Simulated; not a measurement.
# N8, CAM-B3LYP: a self-consistent calculation at fixed positions

Program: an electronic-structure code (development build), plane waves with its own PAW datasets. The cell matches entry 9008571 of the Crystallography Open Database, at 1.000 times its volume per atom.

## Input

Lengths are in Å, energies in eV and positions fractional. Keys for the starting density, mixing and convergence are left out.

```yaml
crystal:
  lattice:
    - [5.644, 0.0, 0.0]
    - [0.0, 5.644, 0.0]
    - [0.0, 0.0, 5.644]
  atoms:
    - { symbol: "N", position: [0.054, 0.054, 0.054] }
    - { symbol: "N", position: [0.446, 0.946, 0.554] }
    - { symbol: "N", position: [0.554, 0.446, 0.946] }
    - { symbol: "N", position: [0.946, 0.554, 0.446] }
    - { symbol: "N", position: [0.946, 0.946, 0.946] }
    - { symbol: "N", position: [0.554, 0.054, 0.446] }
    - { symbol: "N", position: [0.446, 0.554, 0.054] }
    - { symbol: "N", position: [0.054, 0.446, 0.554] }
kpoints:
  mp_grid: { grid: [2, 2, 2], shift: [0, 0, 0] }
magnetization:
  spin_polarized: false
scf:
  occupations: { method: fermi_dirac }
hamiltonian:
  pseudopotentials: { kind: paw }
  xc: cam_b3lyp
basis:
  ecutwfc: 420
```

## Result

The hybrid ran on the mesh above. Its free energy and density were then corrected to a 3×3×3 mesh, by adding the change that a BLYP run showed between the two meshes.

- Free energy: -3080.4344 eV per cell, -385.0543 eV per atom (its zero depends on the PAW datasets)
- Valence electrons: 40
- k-points at the start of the run: 4
- Spin: not polarised

Electrons near each atom are the smooth valence density's integral over a sphere (radii in Å: N 1.02). The spheres may overlap, only waves up to 11 Å⁻¹ are summed, and the values aren't ionic charges.

| Atom | Electrons |
|---|---|
| N 1 | 5.70 |
| N 2 | 5.70 |
| N 3 | 5.70 |
| N 4 | 5.70 |
| N 5 | 5.70 |
| N 6 | 5.70 |
| N 7 | 5.70 |
| N 8 | 5.70 |

Long-wave Fourier components of the smooth valence density, as its integral over the cell times exp(-iG·r), in electrons:

| h k l | d, Å | Re | Im |
|---|---|---|---|
| 1 1 1 | 3.259 | 23.0 | 0.00 |
| 1 1 -1 | 3.259 | 23.0 | 0.00 |
| 1 -1 1 | 3.259 | 23.0 | 0.00 |
| 1 -1 -1 | 3.259 | 23.0 | 0.00 |
| 0 0 2 | 2.822 | 18.9 | 0.00 |
| 0 2 0 | 2.822 | 18.9 | 0.00 |
| 2 0 0 | 2.822 | 18.9 | 0.00 |
| 0 2 1 | 2.524 | -4.97 | 0.00 |
| 0 2 -1 | 2.524 | 4.97 | 0.00 |
| 1 0 2 | 2.524 | -4.97 | 0.00 |
| 1 0 -2 | 2.524 | 4.97 | 0.00 |
| 2 1 0 | 2.524 | -4.97 | 0.00 |
| 2 -1 0 | 2.524 | 4.97 | 0.00 |
| 1 1 2 | 2.304 | -4.09 | 0.00 |

This state isn't known to be the ground state.
